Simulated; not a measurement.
# O2H2Tb2, PBE: a self-consistent calculation at fixed positions

Program: an electronic-structure code (development build), plane waves with its own PAW datasets. The cell is a known structure type with other elements put in, at an estimated volume. It was generated, and needn't be a real material.

## Input

Lengths are in Å, energies in eV and positions fractional. Keys for the starting density, mixing and convergence are left out.

```yaml
crystal:
  lattice:
    - [4.16622092, 0.0, 0.0]
    - [0.0, 4.16622092, 0.0]
    - [0.0, 0.0, 5.0920469]
  atoms:
    - { symbol: O, position: [0.0, 0.5, 0.1941] }
    - { symbol: O, position: [0.5, 0.0, 0.8059] }
    - { symbol: H, position: [0.0, 0.5, 0.4072] }
    - { symbol: H, position: [0.5, 0.0, 0.5928] }
    - { symbol: Tb, position: [0.0, 0.0, 0.0] }
    - { symbol: Tb, position: [0.5, 0.5, 0.0] }
kpoints:
  mp_grid: { grid: [4, 4, 4], shift: [0.5, 0.5, 0.5] }
magnetization:
  spin_polarized: true
scf:
  occupations: { method: cold, width: 0.0214 }
hamiltonian:
  pseudopotentials: { kind: paw }
  xc: pbe
basis:
  ecutwfc: 420
```

## Result

- Free energy: -21055.0274 eV per cell, -3509.1712 eV per atom (its zero depends on the PAW datasets)
- Energy extrapolated to zero smearing: -21055.0274 eV per cell
- Valence electrons: 52
- k-points at the start of the run: 6
- Spin: collinear
- Total spin moment of the cell: about 11.5 μB

Electrons near each atom are the smooth valence density's integral over a sphere (radii in Å: O 0.95, H 0.66, Tb 1.40). The spheres may overlap, only waves up to 11 Å⁻¹ are summed, and the values aren't ionic charges. The spin moments are the program's own, from other spheres that don't overlap.

| Atom | Electrons | Spin moment, μB |
|---|---|---|
| O 1 | 5.84 | 0.00 |
| O 2 | 5.84 | 0.00 |
| H 3 | 0.78 | 0.00 |
| H 4 | 0.78 | 0.00 |
| Tb 5 | 17.14 | 5.56 |
| Tb 6 | 17.14 | 5.56 |

Long-wave Fourier components of the smooth valence density, as its integral over the cell times exp(-iG·r), in electrons:

| h k l | d, Å | Re | Im |
|---|---|---|---|
| 0 0 1 | 5.092 | 33.4 | 0.00 |
| 0 1 1 | 3.224 | 0.00 | 9.22 |
| 0 1 -1 | 3.224 | 0.00 | -9.22 |
| 1 0 1 | 3.224 | 0.00 | -9.22 |
| 1 0 -1 | 3.224 | 0.00 | 9.22 |
| 1 1 0 | 2.946 | 12.8 | 0.00 |
| 1 -1 0 | 2.946 | 12.8 | 0.00 |
| 1 1 1 | 2.550 | 18.3 | 0.00 |
| 1 1 -1 | 2.550 | 18.3 | 0.00 |
| 1 -1 1 | 2.550 | 18.3 | 0.00 |
| 1 -1 -1 | 2.550 | 18.3 | 0.00 |
| 0 0 2 | 2.546 | 14.6 | 0.00 |
| 0 1 2 | 2.172 | 0.00 | 3.82 |
| 0 1 -2 | 2.172 | 0.00 | -3.82 |

This state isn't known to be the ground state. An open f shell has many self-consistent states, and a run often ends in a higher one.
